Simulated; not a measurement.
# Y2Te8Co2, RPBE: a self-consistent calculation at fixed positions

Program: an electronic-structure code (development build), plane waves with its own PAW datasets. The cell is a known structure type with other elements put in, then strained and with its atoms displaced. It was generated, and needn't be a real material.

## Input

Lengths are in Å, energies in eV and positions fractional. Keys for the starting density, mixing and convergence are left out.

```yaml
crystal:
  lattice:
    - [6.289778, -0.050283, 0.044509]
    - [-0.050283, 6.161395, -0.002521]
    - [0.060976, -0.003453, 8.587306]
  atoms:
    - { symbol: "Y", position: [0.275162, 0.242886, 0.513011] }
    - { symbol: "Y", position: [0.75945, 0.792773, 0.461318] }
    - { symbol: Te, position: [0.607642, 0.1351, 0.3032] }
    - { symbol: Te, position: [0.397982, 0.639561, 0.301209] }
    - { symbol: Te, position: [0.868531, 0.394931, 0.345577] }
    - { symbol: Te, position: [0.117718, 0.861081, 0.323778] }
    - { symbol: Te, position: [0.579076, 0.420606, 0.677541] }
    - { symbol: Te, position: [0.369742, 0.880826, 0.704492] }
    - { symbol: Te, position: [0.892018, 0.110152, 0.712658] }
    - { symbol: Te, position: [0.106769, 0.613724, 0.727645] }
    - { symbol: Co, position: [0.218215, 0.241477, 0.000746] }
    - { symbol: Co, position: [0.765748, 0.746495, 0.998935] }
kpoints:
  mp_grid: { grid: [3, 3, 2], shift: [0.5, 0.5, 0.0] }
magnetization:
  spin_polarized: false
scf:
  occupations: { method: fermi_dirac }
  lower_state_search: "off"
hamiltonian:
  pseudopotentials: { kind: paw }
  xc: rpbe
basis:
  ecutwfc: 420
```

## Result

- Free energy: -73871.5400 eV per cell, -6155.9617 eV per atom (its zero depends on the PAW datasets)
- Energy extrapolated to zero smearing: -73871.1326 eV per cell
- Valence electrons: 184
- k-points at the start of the run: 10
- Spin: not polarised

Electrons near each atom are the smooth valence density's integral over a sphere (radii in Å: Y 1.40, Te 1.40, Co 1.39). The spheres may overlap, only waves up to 11 Å⁻¹ are summed, and the values aren't ionic charges.

| Atom | Electrons |
|---|---|
| Y 1 | 9.20 |
| Y 2 | 9.33 |
| Te 3 | 14.59 |
| Te 4 | 14.56 |
| Te 5 | 14.52 |
| Te 6 | 14.66 |
| Te 7 | 14.27 |
| Te 8 | 14.45 |
| Te 9 | 14.15 |
| Te 10 | 14.37 |
| Co 11 | 15.76 |
| Co 12 | 15.76 |

Long-wave Fourier components of the smooth valence density, as its integral over the cell times exp(-iG·r), in electrons:

| h k l | d, Å | Re | Im |
|---|---|---|---|
| 0 0 1 | 8.587 | -27.5 | 1.55 |
| 1 0 0 | 6.289 | 1.48 | -1.80 |
| 0 1 0 | 6.161 | -0.28 | 5.07 |
| 1 0 1 | 5.108 | 12.8 | 2.29 |
| 1 0 -1 | 5.040 | 0.02 | -6.59 |
| 0 1 -1 | 5.007 | -0.49 | 2.34 |
| 0 1 1 | 5.004 | 2.98 | 0.72 |
| 1 -1 0 | 4.437 | 4.45 | -3.38 |
| 1 1 0 | 4.366 | 1.13 | -0.82 |
| 0 0 2 | 4.293 | -27.5 | 13.1 |
| 1 -1 1 | 3.959 | 22.9 | 9.89 |
| 1 -1 -1 | 3.925 | 29.5 | 1.21 |
| 1 1 1 | 3.906 | -28.9 | 0.03 |
| 1 1 -1 | 3.877 | -30.2 | -1.65 |

This state isn't known to be the ground state.
